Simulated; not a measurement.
# Pd7Cu5O2, a composed functional: a self-consistent calculation at fixed positions

Program: an electronic-structure code (development build), plane waves with its own PAW datasets. The cell is a known structure type with other elements put in, at an estimated volume. It was generated, and needn't be a real material.

## Input

Lengths are in Å, energies in eV and positions fractional. Keys for the starting density, mixing and convergence are left out.

```yaml
crystal:
  lattice:
    - [0.0, 6.97349208, 0.0]
    - [4.25187267, 0.0, 0.0]
    - [2.12593683, 3.48674554, -6.22073566]
  atoms:
    - { symbol: Pd, position: [0.5, 0.0, 0.0] }
    - { symbol: Pd, position: [0.38795, 0.16605, 0.6679] }
    - { symbol: Pd, position: [0.94415, 0.16605, 0.6679] }
    - { symbol: Pd, position: [0.61205, 0.83395, 0.3321] }
    - { symbol: Pd, position: [0.05585, 0.83395, 0.3321] }
    - { symbol: Cu, position: [0.0, 0.0, 0.0] }
    - { symbol: Cu, position: [0.19289, 0.69289, 0.61422] }
    - { symbol: Cu, position: [0.80711, 0.30711, 0.38578] }
    - { symbol: Pd, position: [0.7888, 0.5, 0.0] }
    - { symbol: Pd, position: [0.2112, 0.5, 0.0] }
    - { symbol: Cu, position: [0.34818, 0.34818, 0.30364] }
    - { symbol: Cu, position: [0.65182, 0.65182, 0.69636] }
    - { symbol: O, position: [0.216, 0.0, 0.0] }
    - { symbol: O, position: [0.784, 0.0, 0.0] }
kpoints:
  mp_grid: { grid: [3, 5, 3], shift: [0.0, 0.0, 0.0] }
magnetization:
  spin_polarized: false
scf:
  occupations: { method: fermi_dirac }
  lower_state_search: "off"
hamiltonian:
  pseudopotentials: { kind: paw }
  xc: { exchange: { pbe: 0.59, slater: 0.41 }, correlation: pbe }
basis:
  ecutwfc: 420
```

## Result

- Free energy: -82320.8894 eV per cell, -5880.0635 eV per atom (its zero depends on the PAW datasets)
- Energy extrapolated to zero smearing: -82320.7627 eV per cell
- Valence electrons: 233
- k-points at the start of the run: 16
- Spin: not polarised

Electrons near each atom are the smooth valence density's integral over a sphere (radii in Å: Pd 1.40, Cu 1.40, O 0.95). The spheres may overlap, only waves up to 11 Å⁻¹ are summed, and the values aren't ionic charges.

| Atom | Electrons |
|---|---|
| Pd 1 | 17.53 |
| Pd 2 | 17.37 |
| Pd 3 | 17.37 |
| Pd 4 | 17.37 |
| Pd 5 | 17.37 |
| Cu 6 | 22.00 |
| Cu 7 | 18.51 |
| Cu 8 | 18.51 |
| Pd 9 | 17.42 |
| Pd 10 | 17.42 |
| Cu 11 | 18.33 |
| Cu 12 | 18.33 |
| O 13 | 6.08 |
| O 14 | 6.08 |

Long-wave Fourier components of the smooth valence density, as its integral over the cell times exp(-iG·r), in electrons:

| h k l | d, Å | Re | Im |
|---|---|---|---|
| 0 0 1 | 6.221 | 6.64 | 0.00 |
| 1 0 0 | 6.083 | 9.27 | 0.00 |
| 1 0 1 | 6.083 | 9.27 | 0.00 |
| 0 1 1 | 4.023 | 9.83 | 0.00 |
| 0 1 0 | 4.023 | 9.83 | 0.00 |
| 1 1 1 | 3.630 | 7.31 | 0.00 |
| 1 -1 0 | 3.630 | 7.31 | 0.00 |
| 1 0 -1 | 3.564 | 4.06 | 0.00 |
| 1 0 2 | 3.564 | 4.06 | 0.00 |
| 2 0 1 | 3.487 | 10.6 | 0.00 |
| 1 1 0 | 3.135 | 7.18 | 0.00 |
| 1 1 2 | 3.135 | 7.18 | 0.00 |
| 1 -1 1 | 3.135 | 7.18 | 0.00 |
| 1 -1 -1 | 3.135 | 7.18 | 0.00 |

This state isn't known to be the ground state.
